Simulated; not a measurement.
# LuK2B2O6, LDA: a self-consistent calculation at fixed positions

Program: an electronic-structure code (development build), plane waves with its own PAW datasets. The cell is a known structure type with other elements put in, at an estimated volume, with no exact symmetry. It was generated, and needn't be a real material.

## Input

Lengths are in Å, energies in eV and positions fractional. Keys for the starting density, mixing and convergence are left out.

```yaml
crystal:
  lattice:
    - [2.93175843, 4.90909241, -0.02837103]
    - [-2.69558903, 4.77273957, 0.06369588]
    - [-0.18048645, -3.20473442, 6.21027347]
  atoms:
    - { symbol: Lu, position: [0.980941, 0.015744, 0.974078] }
    - { symbol: K, position: [0.190083, 0.217221, 0.621064] }
    - { symbol: K, position: [0.803217, 0.794923, 0.384001] }
    - { symbol: B, position: [0.427245, 0.39484, 0.211764] }
    - { symbol: B, position: [0.572786, 0.556487, 0.769505] }
    - { symbol: O, position: [0.255751, 0.270049, 0.214656] }
    - { symbol: O, position: [0.723282, 0.239921, 0.205343] }
    - { symbol: O, position: [0.258841, 0.699725, 0.212545] }
    - { symbol: O, position: [0.341607, 0.73115, 0.768645] }
    - { symbol: O, position: [0.718506, 0.769065, 0.787398] }
    - { symbol: O, position: [0.740305, 0.266222, 0.760005] }
kpoints:
  mp_grid: { grid: [4, 4, 3], shift: [0.0, 0.0, 0.5] }
magnetization:
  spin_polarized: false
scf:
  occupations: { method: fermi_dirac }
  lower_state_search: "off"
hamiltonian:
  pseudopotentials: { kind: paw }
  xc: lda
basis:
  ecutwfc: 420
```

## Result

- Free energy: -21125.5341 eV per cell, -1920.5031 eV per atom (its zero depends on the PAW datasets)
- Energy extrapolated to zero smearing: -21125.4493 eV per cell
- Valence electrons: 85
- k-points at the start of the run: 26
- Spin: not polarised

Electrons near each atom are the smooth valence density's integral over a sphere (radii in Å: Lu 1.40, K 1.40, B 1.15, O 0.95). The spheres may overlap, only waves up to 11 Å⁻¹ are summed, and the values aren't ionic charges.

| Atom | Electrons |
|---|---|
| Lu 1 | 23.09 |
| K 2 | 7.81 |
| K 3 | 7.81 |
| B 4 | 4.29 |
| B 5 | 5.41 |
| O 6 | 5.68 |
| O 7 | 5.70 |
| O 8 | 5.66 |
| O 9 | 5.96 |
| O 10 | 5.57 |
| O 11 | 5.87 |

Long-wave Fourier components of the smooth valence density, as its integral over the cell times exp(-iG·r), in electrons:

| h k l | d, Å | Re | Im |
|---|---|---|---|
| 0 0 1 | 6.219 | 18.3 | 4.11 |
| 1 0 0 | 4.769 | 16.2 | 3.37 |
| 1 1 -1 | 4.672 | 15.6 | -2.70 |
| 0 1 0 | 4.648 | 18.1 | -2.91 |
| 1 0 -1 | 4.429 | 20.1 | 1.67 |
| 1 1 0 | 4.309 | 21.3 | 1.40 |
| 0 1 -1 | 4.186 | 19.7 | -6.13 |
| 0 1 1 | 3.386 | 12.1 | 1.80 |
| 1 0 1 | 3.358 | 9.06 | 2.43 |
| 1 1 -2 | 3.343 | 9.89 | -2.48 |
| 0 0 2 | 3.110 | -10.2 | 2.54 |
| 1 0 -2 | 3.019 | 36.7 | -3.33 |
| 1 1 1 | 2.967 | 34.9 | 3.77 |
| 0 1 -2 | 2.892 | 33.8 | -7.50 |

This state isn't known to be the ground state.
